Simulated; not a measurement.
# Cu2O4Cr2, r2SCAN +U: a self-consistent calculation at fixed positions

Program: an electronic-structure code (development build), plane waves with its own PAW datasets. The cell matches entry 8104065 of the Crystallography Open Database, at 0.974 times its volume per atom.

## Input

Lengths are in Å, energies in eV and positions fractional. Keys for the starting density, mixing and convergence are left out.

```yaml
crystal:
  lattice:
    - [2.94832623, 0.0, 0.0]
    - [-1.47416311, 2.55332586, 0.0]
    - [0.0, 0.0, 11.30158674]
  atoms:
    - { symbol: Cu, position: [0.3333, 0.6667, 0.25], spin: 1.0 }
    - { symbol: Cu, position: [0.6666, 0.3333, 0.75], spin: -1.0 }
    - { symbol: O, position: [0.3333, 0.6667, 0.0881], spin: 0.0 }
    - { symbol: O, position: [0.6666, 0.3333, 0.5881], spin: 0.0 }
    - { symbol: O, position: [0.3333, 0.6667, 0.4119], spin: 0.0 }
    - { symbol: O, position: [0.6667, 0.3334, 0.9119], spin: 0.0 }
    - { symbol: Cr, position: [0.0, 0.0, 0.0], spin: 3.0 }
    - { symbol: Cr, position: [0.0, 0.0, 0.5], spin: -3.0 }
kpoints:
  mp_grid: { grid: [7, 7, 2], shift: [0.0, 0.0, 0.5] }
magnetization:
  spin_polarized: true
scf:
  occupations: { method: cold, width: 0.0595 }
hamiltonian:
  pseudopotentials: { kind: paw }
  xc: r2scan
  hubbard:
    projectors: all-electron-ortho-atomic
    sites:
      - { species: Cr, l: d, u_eff: 4.46 }
      - { species: Cu, l: d, u_eff: 4.46 }
basis:
  ecutwfc: 500
```

## Result

- Free energy: -22299.9309 eV per cell, -2787.4914 eV per atom (its zero depends on the PAW datasets)
- Energy extrapolated to zero smearing: -22299.9309 eV per cell
- Valence electrons: 90
- k-points at the start of the run: 49
- Spin: collinear
- Total spin moment of the cell: about 0.0 μB

Electrons near each atom are the smooth valence density's integral over a sphere (radii in Å: Cu 1.40, O 0.95, Cr 1.40). The spheres may overlap, only waves up to 11 Å⁻¹ are summed, and the values aren't ionic charges. The spin moments are the program's own, from other spheres that don't overlap.

| Atom | Electrons | Spin moment, μB |
|---|---|---|
| Cu 1 | 19.08 | 0.00 |
| Cu 2 | 19.08 | 0.00 |
| O 3 | 5.86 | -0.03 |
| O 4 | 5.86 | 0.03 |
| O 5 | 5.86 | 0.03 |
| O 6 | 5.86 | -0.03 |
| Cr 7 | 14.19 | 2.50 |
| Cr 8 | 14.19 | -2.50 |

Long-wave Fourier components of the smooth valence density, as its integral over the cell times exp(-iG·r), in electrons:

| h k l | d, Å | Re | Im |
|---|---|---|---|
| 0 0 2 | 5.651 | -0.66 | 0.00 |
| 0 0 4 | 2.825 | 35.9 | 0.00 |
| 0 1 0 | 2.553 | -4.92 | 0.00 |
| 1 0 0 | 2.553 | -4.93 | -0.01 |
| 1 -1 0 | 2.553 | -4.93 | -0.01 |
| 0 1 1 | 2.491 | 30.1 | 0.00 |
| 0 1 -1 | 2.491 | -30.1 | 0.00 |
| 1 0 1 | 2.491 | -30.1 | -0.01 |
| 1 0 -1 | 2.491 | 30.1 | 0.01 |
| 1 -1 1 | 2.491 | 30.1 | 0.01 |
| 1 -1 -1 | 2.491 | -30.1 | -0.01 |
| 0 1 2 | 2.327 | 24.8 | 0.00 |
| 0 1 -2 | 2.327 | 24.8 | 0.00 |
| 1 0 2 | 2.327 | 24.8 | 0.01 |

This state isn't known to be the ground state.
